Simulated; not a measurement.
# Li8Cu4O8, r2SCAN: a self-consistent calculation at fixed positions

Program: an electronic-structure code (development build), plane waves with its own PAW datasets. The cell is disordered. It was generated, and needn't be a real material.

## Input

Lengths are in Å, energies in eV and positions fractional. Keys for the starting density, mixing and convergence are left out.

```yaml
crystal:
  lattice:
    - [6.248378, 0.580844, 0.683232]
    - [0.101431, 4.924938, 0.759452]
    - [0.330279, -0.549947, 7.24209]
  atoms:
    - { symbol: Li, position: [0.783152, 0.200851, 0.62038] }
    - { symbol: Li, position: [0.809964, 0.676814, 0.750594] }
    - { symbol: Li, position: [0.7216, 0.596356, 0.386947] }
    - { symbol: Li, position: [0.628098, 0.09836, 0.339443] }
    - { symbol: Li, position: [0.816563, 0.908355, 0.042759] }
    - { symbol: Li, position: [0.015318, 0.876697, 0.409913] }
    - { symbol: Li, position: [0.438637, 0.946487, 0.782688] }
    - { symbol: Li, position: [0.337046, 0.457537, 0.456248] }
    - { symbol: Cu, position: [0.519458, 0.38051, 0.884163] }
    - { symbol: Cu, position: [0.156461, 0.597716, 0.997844] }
    - { symbol: Cu, position: [0.806535, 0.400978, 0.080055] }
    - { symbol: Cu, position: [0.421085, 0.868433, 0.132871] }
    - { symbol: O, position: [0.135969, 0.128823, 0.901792] }
    - { symbol: O, position: [0.043016, 0.431487, 0.272243] }
    - { symbol: O, position: [0.250832, 0.951415, 0.567706] }
    - { symbol: O, position: [0.518208, 0.608885, 0.63201] }
    - { symbol: O, position: [0.127562, 0.13105, 0.137014] }
    - { symbol: O, position: [0.148781, 0.636546, 0.688669] }
    - { symbol: O, position: [0.454554, 0.437934, 0.173125] }
    - { symbol: O, position: [0.00332, 0.468371, 0.50666] }
kpoints:
  mp_grid: { grid: [3, 4, 3], shift: [0.0, 0.0, 0.0] }
magnetization:
  spin_polarized: false
scf:
  occupations: { method: tetrahedron }
  lower_state_search: "off"
hamiltonian:
  pseudopotentials: { kind: paw }
  xc: r2scan
basis:
  ecutwfc: 500
```

## Result

- Free energy: -32697.7771 eV per cell, -1634.8889 eV per atom (its zero depends on the PAW datasets)
- Valence electrons: 148
- k-points at the start of the run: 19
- Spin: not polarised

Electrons near each atom are the smooth valence density's integral over a sphere (radii in Å: Li 1.40, Cu 1.40, O 0.95). The spheres may overlap, only waves up to 11 Å⁻¹ are summed, and the values aren't ionic charges.

| Atom | Electrons |
|---|---|
| Li 1 | 2.75 |
| Li 2 | 2.93 |
| Li 3 | 3.16 |
| Li 4 | 2.70 |
| Li 5 | 2.86 |
| Li 6 | 2.85 |
| Li 7 | 3.14 |
| Li 8 | 3.08 |
| Cu 9 | 18.51 |
| Cu 10 | 18.33 |
| Cu 11 | 18.47 |
| Cu 12 | 18.39 |
| O 13 | 5.42 |
| O 14 | 5.49 |
| O 15 | 5.37 |
| O 16 | 5.55 |
| O 17 | 5.46 |
| O 18 | 5.37 |
| O 19 | 5.54 |
| O 20 | 5.52 |

Long-wave Fourier components of the smooth valence density, as the integral over the cell of the density times exp(-iG·r), in electrons:

| h k l | d, Å | Re | Im |
|---|---|---|---|
| 0 0 1 | 7.180 | 45.5 | -9.01 |
| 1 0 0 | 6.201 | -7.15 | -17.4 |
| 1 0 1 | 5.049 | -5.40 | -9.71 |
| 0 1 0 | 4.934 | -36.0 | -0.25 |
| 1 0 -1 | 4.403 | -11.0 | 1.16 |
| 0 1 1 | 4.186 | -15.4 | -13.2 |
| 1 1 0 | 4.104 | 12.3 | -13.9 |
| 0 1 -1 | 3.956 | -15.1 | -2.12 |
| 1 1 1 | 3.802 | -9.56 | 10.9 |
| 1 -1 0 | 3.657 | -26.9 | -8.98 |
| 0 0 2 | 3.590 | 21.7 | -23.7 |
| 1 1 -1 | 3.364 | 29.5 | -13.4 |
| 1 0 2 | 3.310 | 13.1 | -5.08 |
| 1 -1 1 | 3.307 | -3.67 | 11.0 |

This state isn't known to be the ground state.
